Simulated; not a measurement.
# B4COCl5, a composed functional: a self-consistent calculation at fixed positions

Program: an electronic-structure code (development build), plane waves with its own PAW datasets. The cell is a crystal's, with a point defect. It was generated, and needn't be a real material.

## Input

Lengths are in Å, energies in eV and positions fractional. Keys for the starting density, mixing and convergence are left out.

```yaml
crystal:
  lattice:
    - [5.674392, 3.242058, 2.523443]
    - [-5.682134, 3.206957, 2.58519]
    - [-0.034269, -6.461789, 2.570576]
  atoms:
    - { symbol: B, position: [0.299024, 0.2885, 0.299152] }
    - { symbol: B, position: [0.305228, 0.309798, 0.040204] }
    - { symbol: B, position: [0.047621, 0.304227, 0.305296] }
    - { symbol: B, position: [0.310818, 0.073059, 0.317969] }
    - { symbol: C, position: [0.533001, 0.519261, 0.50332] }
    - { symbol: O, position: [0.673532, 0.665596, 0.666732] }
    - { symbol: Cl, position: [0.115799, 0.107764, 0.804643] }
    - { symbol: Cl, position: [0.794437, 0.089345, 0.117474] }
    - { symbol: Cl, position: [0.133365, 0.794417, 0.137585] }
    - { symbol: Cl, position: [0.534936, 0.541475, 0.070172] }
    - { symbol: Cl, position: [0.520316, 0.069737, 0.553956] }
kpoints:
  mp_grid: { grid: [3, 3, 3], shift: [0.5, 0.5, 0.0] }
magnetization:
  spin_polarized: false
scf:
  occupations: { method: fermi_dirac }
  lower_state_search: "off"
hamiltonian:
  pseudopotentials: { kind: paw }
  xc:
    exchange: { pbe: { weight: 1.0, kappa: 0.573, mu: 0.2285 } }
    correlation: pbesol
basis:
  ecutwfc: 420
```

## Result

- Free energy: -6851.0564 eV per cell, -622.8233 eV per atom (its zero depends on the PAW datasets)
- Energy extrapolated to zero smearing: -6850.9902 eV per cell
- Valence electrons: 57
- k-points at the start of the run: 14
- Spin: not polarised

Electrons near each atom are the smooth valence density's integral over a sphere (radii in Å: B 1.15, C 1.06, O 0.95, Cl 1.28). The spheres may overlap, only waves up to 11 Å⁻¹ are summed, and the values aren't ionic charges.

| Atom | Electrons |
|---|---|
| B 1 | 3.34 |
| B 2 | 3.37 |
| B 3 | 2.77 |
| B 4 | 3.29 |
| C 5 | 4.69 |
| O 6 | 5.91 |
| Cl 7 | 6.44 |
| Cl 8 | 6.32 |
| Cl 9 | 6.33 |
| Cl 10 | 6.28 |
| Cl 11 | 6.27 |

Long-wave Fourier components of the smooth valence density, as its integral over the cell times exp(-iG·r), in electrons:

| h k l | d, Å | Re | Im |
|---|---|---|---|
| 0 1 0 | 6.060 | 4.58 | -4.89 |
| 0 0 1 | 6.027 | 3.52 | -5.97 |
| 1 0 0 | 6.018 | -7.61 | -2.61 |
| 1 -1 0 | 5.678 | 14.7 | -1.88 |
| 1 0 -1 | 5.628 | 14.1 | -0.76 |
| 0 1 -1 | 5.598 | 2.37 | -0.12 |
| 1 -1 -1 | 4.159 | 2.80 | -2.94 |
| 1 -1 1 | 4.107 | 4.73 | 8.36 |
| 1 1 -1 | 4.090 | 3.54 | 8.52 |
| 0 1 1 | 3.590 | -2.42 | 0.89 |
| 1 1 0 | 3.565 | 2.87 | -4.20 |
| 1 0 1 | 3.564 | 2.65 | -4.13 |
| 1 -2 0 | 3.354 | -16.6 | -0.49 |
| 2 -1 0 | 3.333 | -11.2 | 1.62 |

This state isn't known to be the ground state.
